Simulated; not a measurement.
# H2Al2Zr2, PBE: a self-consistent calculation at fixed positions

Program: an electronic-structure code (development build), plane waves with its own PAW datasets. The cell is a known structure type with other elements put in, at an estimated volume. It was generated, and needn't be a real material.

## Input

Lengths are in Å, energies in eV and positions fractional. Keys for the starting density, mixing and convergence are left out.

```yaml
crystal:
  lattice:
    - [3.507773, 0.0, 0.0]
    - [1.753887, -5.372091, 0.0]
    - [0.0, 0.0, -4.232873]
  atoms:
    - { symbol: H, position: [0.2152, 0.5696, 0.75] }
    - { symbol: H, position: [0.7848, 0.4304, 0.25] }
    - { symbol: Al, position: [0.571, 0.858, 0.75] }
    - { symbol: Al, position: [0.429, 0.142, 0.25] }
    - { symbol: Zr, position: [0.86, 0.28, 0.75] }
    - { symbol: Zr, position: [0.14, 0.72, 0.25] }
kpoints:
  mp_grid: { grid: [5, 4, 4], shift: [0.5, 0.5, 0.0] }
magnetization:
  spin_polarized: false
scf:
  occupations: { method: fermi_dirac }
  lower_state_search: "off"
hamiltonian:
  pseudopotentials: { kind: paw }
  xc: pbe
basis:
  ecutwfc: 420
```

## Result

- Free energy: -9476.7636 eV per cell, -1579.4606 eV per atom (its zero depends on the PAW datasets)
- Energy extrapolated to zero smearing: -9476.7312 eV per cell
- Valence electrons: 32
- k-points at the start of the run: 30
- Spin: not polarised

Electrons near each atom are the smooth valence density's integral over a sphere (radii in Å: H 0.66, Al 1.40, Zr 1.40). The spheres may overlap, only waves up to 11 Å⁻¹ are summed, and the values aren't ionic charges.

| Atom | Electrons |
|---|---|
| H 1 | 0.62 |
| H 2 | 0.62 |
| Al 3 | 2.41 |
| Al 4 | 2.41 |
| Zr 5 | 10.10 |
| Zr 6 | 10.10 |

Long-wave Fourier components of the smooth valence density, as its integral over the cell times exp(-iG·r), in electrons:

| h k l | d, Å | Re | Im |
|---|---|---|---|
| 0 1 0 | 5.372 | -2.67 | 0.00 |
| 1 0 0 | 3.335 | 7.30 | 0.00 |
| 1 1 0 | 3.335 | 7.30 | 0.00 |
| 0 1 1 | 3.325 | 11.3 | 0.00 |
| 0 1 -1 | 3.325 | -11.3 | 0.00 |
| 0 2 0 | 2.686 | -8.84 | 0.00 |
| 1 0 1 | 2.619 | -6.64 | 0.00 |
| 1 0 -1 | 2.619 | 6.64 | 0.00 |
| 1 1 1 | 2.619 | 6.65 | 0.00 |
| 1 1 -1 | 2.619 | -6.65 | 0.00 |
| 1 2 0 | 2.506 | -8.78 | 0.00 |
| 1 -1 0 | 2.506 | -8.78 | 0.00 |
| 0 2 1 | 2.268 | -2.18 | 0.00 |
| 0 2 -1 | 2.268 | 2.18 | 0.00 |

This state isn't known to be the ground state.
